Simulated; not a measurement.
# CaCl6Pd, PBE: a self-consistent calculation at fixed positions

Program: an electronic-structure code (development build), plane waves with its own PAW datasets. The cell is a known structure type with other elements put in, then strained and with its atoms displaced. It was generated, and needn't be a real material.

## Input

Lengths are in Å, energies in eV and positions fractional. Keys for the starting density, mixing and convergence are left out.

```yaml
crystal:
  lattice:
    - [3.124652, 5.415504, 0.001185]
    - [-3.128964, 5.417994, 0.002404]
    - [-3.128668, 1.808766, 5.858035]
  atoms:
    - { symbol: Ca, position: [0.506888, 0.00011, 0.492639] }
    - { symbol: Cl, position: [0.253763, 0.878431, 0.816297] }
    - { symbol: Cl, position: [0.885295, 0.481153, 0.801151] }
    - { symbol: Cl, position: [0.57798, 0.119289, 0.779582] }
    - { symbol: Cl, position: [0.690984, 0.257229, 0.178212] }
    - { symbol: Cl, position: [0.067415, 0.555575, 0.20351] }
    - { symbol: Cl, position: [0.340726, 0.881322, 0.172282] }
    - { symbol: Pd, position: [0.993073, 0.020482, 0.021531] }
kpoints:
  mp_grid: { grid: [4, 4, 3], shift: [0.0, 0.0, 0.0] }
magnetization:
  spin_polarized: false
scf:
  occupations: { method: fermi_dirac }
  lower_state_search: "off"
hamiltonian:
  pseudopotentials: { kind: paw }
  xc: pbe
basis:
  ecutwfc: 420
```

## Result

- Free energy: -15272.1590 eV per cell, -1909.0199 eV per atom (its zero depends on the PAW datasets)
- Energy extrapolated to zero smearing: -15272.1499 eV per cell
- Valence electrons: 70
- k-points at the start of the run: 26
- Spin: not polarised

Electrons near each atom are the smooth valence density's integral over a sphere (radii in Å: Ca 1.40, Cl 1.28, Pd 1.40). The spheres may overlap, only waves up to 11 Å⁻¹ are summed, and the values aren't ionic charges.

| Atom | Electrons |
|---|---|
| Ca 1 | 8.49 |
| Cl 2 | 6.26 |
| Cl 3 | 6.27 |
| Cl 4 | 6.20 |
| Cl 5 | 6.21 |
| Cl 6 | 6.19 |
| Cl 7 | 6.62 |
| Pd 8 | 17.83 |

Long-wave Fourier components of the smooth valence density, as its integral over the cell times exp(-iG·r), in electrons:

| h k l | d, Å | Re | Im |
|---|---|---|---|
| 0 0 1 | 5.857 | 19.7 | -1.76 |
| 0 1 1 | 5.178 | 8.83 | 0.41 |
| 1 1 0 | 5.175 | 7.80 | -3.55 |
| 1 0 0 | 5.174 | 6.56 | -0.03 |
| 1 1 1 | 4.612 | 25.6 | -9.18 |
| 0 1 0 | 4.610 | 22.7 | -2.46 |
| 1 0 -1 | 4.609 | 23.5 | 2.17 |
| 0 1 2 | 3.413 | 16.6 | -2.81 |
| 1 0 1 | 3.411 | 16.2 | -3.10 |
| 1 1 -1 | 3.411 | 17.5 | 0.86 |
| 1 2 1 | 3.128 | 7.27 | -4.41 |
| 1 -1 -1 | 3.127 | 6.88 | -0.85 |
| 2 1 0 | 3.126 | 7.18 | -3.18 |
| 1 1 2 | 2.949 | 7.54 | -6.01 |

This state isn't known to be the ground state.
